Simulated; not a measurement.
# Yb2B4Co6, PBE: a self-consistent calculation at fixed positions

Program: an electronic-structure code (development build), plane waves with its own PAW datasets. The cell is a known structure type with other elements put in, at an estimated volume. It was generated, and needn't be a real material.

## Input

Lengths are in Å, energies in eV and positions fractional. Keys for the starting density, mixing and convergence are left out.

```yaml
crystal:
  lattice:
    - [2.44622616, 4.23699086, 0.0]
    - [7.33867649, -4.23699086, 0.0]
    - [0.0, 0.0, 2.93080494]
  atoms:
    - { symbol: Yb, position: [0.0, 0.0, 0.0], spin: 1.0 }
    - { symbol: Yb, position: [0.5, 0.5, 0.0], spin: 1.0 }
    - { symbol: B, position: [0.0, 0.3333, 0.0] }
    - { symbol: B, position: [0.5, 0.8333, 0.0] }
    - { symbol: B, position: [0.49995, 0.16665, 0.0] }
    - { symbol: B, position: [0.99995, 0.66665, 0.0] }
    - { symbol: Co, position: [0.25, 0.25, 0.5], spin: 3.0 }
    - { symbol: Co, position: [0.75, 0.75, 0.5], spin: 3.0 }
    - { symbol: Co, position: [0.0, 0.5, 0.5], spin: 3.0 }
    - { symbol: Co, position: [0.5, 0.0, 0.5], spin: 3.0 }
    - { symbol: Co, position: [0.25, 0.75, 0.5], spin: 3.0 }
    - { symbol: Co, position: [0.75, 0.25, 0.5], spin: 3.0 }
kpoints:
  mp_grid: { grid: [4, 2, 6], shift: [0.5, 0.0, 0.0] }
magnetization:
  spin_polarized: true
scf:
  occupations: { method: fermi_dirac }
hamiltonian:
  pseudopotentials: { kind: paw }
  xc: pbe
basis:
  ecutwfc: 420
```

## Result

- Free energy: -58975.1495 eV per cell, -4914.5958 eV per atom (its zero depends on the PAW datasets)
- Energy extrapolated to zero smearing: -58974.8984 eV per cell
- Valence electrons: 162
- k-points at the start of the run: 16
- Spin: collinear
- Total spin moment of the cell: about 0.7 μB

Electrons near each atom are the smooth valence density's integral over a sphere (radii in Å: Yb 1.40, B 1.15, Co 1.39). The spheres may overlap, only waves up to 11 Å⁻¹ are summed, and the values aren't ionic charges. The spin moments are the program's own, from other spheres that don't overlap.

| Atom | Electrons | Spin moment, μB |
|---|---|---|
| Yb 1 | 22.24 | 0.21 |
| Yb 2 | 22.24 | 0.21 |
| B 3 | 3.27 | 0.00 |
| B 4 | 3.27 | 0.00 |
| B 5 | 3.27 | 0.00 |
| B 6 | 3.27 | 0.00 |
| Co 7 | 17.63 | 0.05 |
| Co 8 | 17.63 | 0.05 |
| Co 9 | 17.63 | 0.05 |
| Co 10 | 17.63 | 0.05 |
| Co 11 | 17.63 | 0.05 |
| Co 12 | 17.63 | 0.05 |

Long-wave Fourier components of the smooth valence density, as its integral over the cell times exp(-iG·r), in electrons:

| h k l | d, Å | Re | Im |
|---|---|---|---|
| 1 -1 0 | 4.237 | 5.78 | 0.00 |
| 1 1 0 | 4.237 | 5.78 | 0.00 |
| 0 2 0 | 4.237 | 5.77 | 0.00 |
| 0 0 1 | 2.931 | -37.1 | 0.00 |
| 2 0 0 | 2.446 | 9.66 | 0.00 |
| 1 -3 0 | 2.446 | 9.64 | 0.00 |
| 1 3 0 | 2.446 | 9.64 | 0.00 |
| 1 -1 1 | 2.410 | 48.5 | 0.00 |
| 1 -1 -1 | 2.410 | 48.5 | 0.00 |
| 1 1 1 | 2.410 | 48.5 | 0.00 |
| 1 1 -1 | 2.410 | 48.5 | 0.00 |
| 0 2 1 | 2.410 | 48.5 | 0.00 |
| 0 2 -1 | 2.410 | 48.5 | 0.00 |
| 2 -2 0 | 2.119 | 83.8 | 0.00 |

This state isn't known to be the ground state.
